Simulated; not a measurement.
# B8Tm4, PBE: a self-consistent calculation at fixed positions

Program: an electronic-structure code (development build), plane waves with its own PAW datasets. The cell is strained, with displaced atoms. It was generated, and needn't be a real material.

## Input

Lengths are in Å, energies in eV and positions fractional. Keys for the starting density, mixing and convergence are left out.

```yaml
crystal:
  lattice:
    - [3.280388, -0.00023, -3.77395]
    - [-3.2806, 5.682239, 0.000162]
    - [1.640089, 2.841105, 3.774032]
  atoms:
    - { symbol: B, position: [0.43259, 0.924197, 0.883537] }
    - { symbol: B, position: [0.390038, 0.379947, 0.913082] }
    - { symbol: B, position: [0.916145, 0.14457, 0.415455] }
    - { symbol: B, position: [0.906573, 0.622771, 0.430697] }
    - { symbol: B, position: [0.085667, 0.363307, 0.609682] }
    - { symbol: B, position: [0.097562, 0.879164, 0.604688] }
    - { symbol: B, position: [0.567389, 0.61032, 0.078032] }
    - { symbol: B, position: [0.584891, 0.147534, 0.080202] }
    - { symbol: Tm, position: [0.991621, 0.004729, 0.012593] }
    - { symbol: Tm, position: [0.001949, 0.517842, 0.986214] }
    - { symbol: Tm, position: [0.485405, 0.736598, 0.503649] }
    - { symbol: Tm, position: [0.49941, 0.264074, 0.512426] }
kpoints:
  mp_grid: { grid: [4, 3, 4], shift: [0.0, 0.0, 0.0] }
magnetization:
  spin_polarized: false
scf:
  occupations: { method: fermi_dirac }
  lower_state_search: "off"
hamiltonian:
  pseudopotentials: { kind: paw }
  xc: pbe
basis:
  ecutwfc: 420
```

## Result

- Free energy: -52896.9917 eV per cell, -4408.0826 eV per atom (its zero depends on the PAW datasets)
- Energy extrapolated to zero smearing: -52896.3182 eV per cell
- Valence electrons: 116
- k-points at the start of the run: 26
- Spin: not polarised

Electrons near each atom are the smooth valence density's integral over a sphere (radii in Å: B 1.15, Tm 1.40). The spheres may overlap, only waves up to 11 Å⁻¹ are summed, and the values aren't ionic charges.

| Atom | Electrons |
|---|---|
| B 1 | 2.99 |
| B 2 | 3.16 |
| B 3 | 2.90 |
| B 4 | 2.84 |
| B 5 | 3.09 |
| B 6 | 2.92 |
| B 7 | 2.87 |
| B 8 | 2.96 |
| Tm 9 | 21.10 |
| Tm 10 | 21.17 |
| Tm 11 | 21.10 |
| Tm 12 | 21.20 |

Long-wave Fourier components of the smooth valence density, as its integral over the cell times exp(-iG·r), in electrons:

| h k l | d, Å | Re | Im |
|---|---|---|---|
| 0 1 0 | 6.017 | -3.53 | 0.28 |
| 0 0 1 | 4.539 | -0.02 | 3.35 |
| 1 0 0 | 4.539 | -0.13 | -1.39 |
| 0 1 1 | 4.131 | 3.77 | -1.73 |
| 1 -1 0 | 4.131 | 1.58 | -0.46 |
| 1 -1 -1 | 3.993 | -2.33 | 2.58 |
| 1 0 -1 | 3.774 | 55.6 | 3.65 |
| 0 1 -1 | 3.267 | 2.29 | 3.18 |
| 1 1 0 | 3.267 | 4.08 | 2.57 |
| 1 -2 -1 | 3.009 | -0.03 | 1.83 |
| 0 2 0 | 3.009 | 0.42 | -4.45 |
| 0 2 1 | 2.841 | 55.5 | -5.23 |
| 1 -2 0 | 2.841 | 53.9 | 5.66 |
| 1 0 1 | 2.841 | 56.3 | 0.60 |

This state isn't known to be the ground state.
